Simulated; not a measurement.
# Rh4Sr2, a composed functional: a self-consistent calculation at fixed positions

Program: an electronic-structure code (development build), plane waves with its own PAW datasets. The cell matches entry 1523824 of the Crystallography Open Database, at 1.005 times its volume per atom.

## Input

Lengths are in Å, energies in eV and positions fractional. Keys for the starting density, mixing and convergence are left out.

```yaml
crystal:
  lattice:
    - [0.0, 3.854265, 3.854265]
    - [3.854265, 0.0, 3.854265]
    - [3.854265, 3.854265, 0.0]
  atoms:
    - { symbol: Rh, position: [0.625, 0.625, 0.625] }
    - { symbol: Rh, position: [0.125, 0.625, 0.625] }
    - { symbol: Rh, position: [0.625, 0.625, 0.125] }
    - { symbol: Rh, position: [0.625, 0.125, 0.625] }
    - { symbol: Sr, position: [0.0, 0.0, 0.0] }
    - { symbol: Sr, position: [0.25, 0.25, 0.25] }
kpoints:
  mp_grid: { grid: [4, 4, 4], shift: [0.0, 0.0, 0.0] }
magnetization:
  spin_polarized: false
scf:
  occupations: { method: gaussian, width: 0.0226 }
  lower_state_search: "off"
hamiltonian:
  pseudopotentials: { kind: paw }
  xc:
    exchange: { pbe: { weight: 1.0, kappa: 0.515, mu: 0.1264 } }
    correlation: lda
basis:
  ecutwfc: 420
```

## Result

- Free energy: -32576.2738 eV per cell, -5429.3790 eV per atom (its zero depends on the PAW datasets)
- Energy extrapolated to zero smearing: -32576.2724 eV per cell
- Valence electrons: 88
- k-points at the start of the run: 8
- Spin: not polarised

Electrons near each atom are the smooth valence density's integral over a sphere (radii in Å: Rh 1.40, Sr 1.40). The spheres may overlap, only waves up to 11 Å⁻¹ are summed, and the values aren't ionic charges.

| Atom | Electrons |
|---|---|
| Rh 1 | 16.28 |
| Rh 2 | 16.28 |
| Rh 3 | 16.28 |
| Rh 4 | 16.28 |
| Sr 5 | 8.22 |
| Sr 6 | 8.22 |

Long-wave Fourier components of the smooth valence density, as its integral over the cell times exp(-iG·r), in electrons:

| h k l | d, Å | Re | Im |
|---|---|---|---|
| 0 1 0 | 4.450 | -12.6 | 12.6 |
| 1 0 0 | 4.450 | -12.6 | 12.6 |
| 1 1 1 | 4.450 | -12.6 | -12.6 |
| 0 0 1 | 4.450 | -12.6 | 12.6 |
| 1 2 1 | 2.725 | 8.01 | 0.00 |
| 2 1 1 | 2.725 | 8.01 | 0.00 |
| 0 1 -1 | 2.725 | 8.01 | 0.00 |
| 1 0 -1 | 2.725 | 8.01 | 0.00 |
| 1 1 2 | 2.725 | 8.01 | 0.00 |
| 1 -1 0 | 2.725 | 8.01 | 0.00 |
| 0 1 2 | 2.324 | 14.9 | 14.9 |
| 0 2 1 | 2.324 | 14.9 | 14.9 |
| 1 0 2 | 2.324 | 14.9 | 14.9 |
| 1 1 -1 | 2.324 | 14.9 | -14.9 |

This state isn't known to be the ground state.
